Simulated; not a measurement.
# Al2LuGe2, r2SCAN: a self-consistent calculation at fixed positions

Program: an electronic-structure code (development build), plane waves with its own PAW datasets. The cell is strained, with displaced atoms. It was generated, and needn't be a real material.

## Input

Lengths are in Å, energies in eV and positions fractional. Keys for the starting density, mixing and convergence are left out.

```yaml
crystal:
  lattice:
    - [4.161936, -0.033237, -0.002744]
    - [-2.109753, 3.662409, 0.017649]
    - [-0.004364, 0.029886, 6.641861]
  atoms:
    - { symbol: Al, position: [0.318818, 0.642327, 0.642991] }
    - { symbol: Al, position: [0.653064, 0.319377, 0.36681] }
    - { symbol: Lu, position: [0.999424, 0.006479, 0.99493] }
    - { symbol: Ge, position: [0.321728, 0.647679, 0.243535] }
    - { symbol: Ge, position: [0.642039, 0.322435, 0.744286] }
kpoints:
  mp_grid: { grid: [5, 5, 3], shift: [0.0, 0.0, 0.0] }
magnetization:
  spin_polarized: false
scf:
  occupations: { method: fermi_dirac }
  lower_state_search: "off"
hamiltonian:
  pseudopotentials: { kind: paw }
  xc: r2scan
basis:
  ecutwfc: 500
```

## Result

- Free energy: -24432.3506 eV per cell, -4886.4701 eV per atom (its zero depends on the PAW datasets)
- Energy extrapolated to zero smearing: -24432.3276 eV per cell
- Valence electrons: 59
- k-points at the start of the run: 38
- Spin: not polarised

Electrons near each atom are the smooth valence density's integral over a sphere (radii in Å: Al 1.40, Lu 1.40, Ge 1.40). The spheres may overlap, only waves up to 11 Å⁻¹ are summed, and the values aren't ionic charges.

| Atom | Electrons |
|---|---|
| Al 1 | 2.18 |
| Al 2 | 2.19 |
| Lu 3 | 22.82 |
| Ge 4 | 13.29 |
| Ge 5 | 13.38 |

Long-wave Fourier components of the smooth valence density, as its integral over the cell times exp(-iG·r), in electrons:

| h k l | d, Å | Re | Im |
|---|---|---|---|
| 0 0 1 | 6.642 | 20.0 | 0.81 |
| 0 1 0 | 3.645 | 6.75 | -1.96 |
| 1 -1 0 | 3.639 | 8.54 | 0.68 |
| 1 0 0 | 3.590 | 6.56 | -1.33 |
| 0 0 2 | 3.321 | -2.77 | -0.41 |
| 0 1 1 | 3.208 | 34.5 | 2.07 |
| 1 -1 -1 | 3.199 | 0.81 | 0.56 |
| 1 -1 1 | 3.184 | 35.2 | 2.45 |
| 0 1 -1 | 3.184 | 1.67 | -2.07 |
| 1 0 1 | 3.162 | 2.01 | -1.90 |
| 1 0 -1 | 3.154 | 34.1 | 0.72 |
| 0 1 2 | 2.466 | 24.1 | 1.90 |
| 1 -1 -2 | 2.460 | 22.4 | -0.72 |
| 1 -1 2 | 2.446 | 22.5 | 2.32 |

This state isn't known to be the ground state.
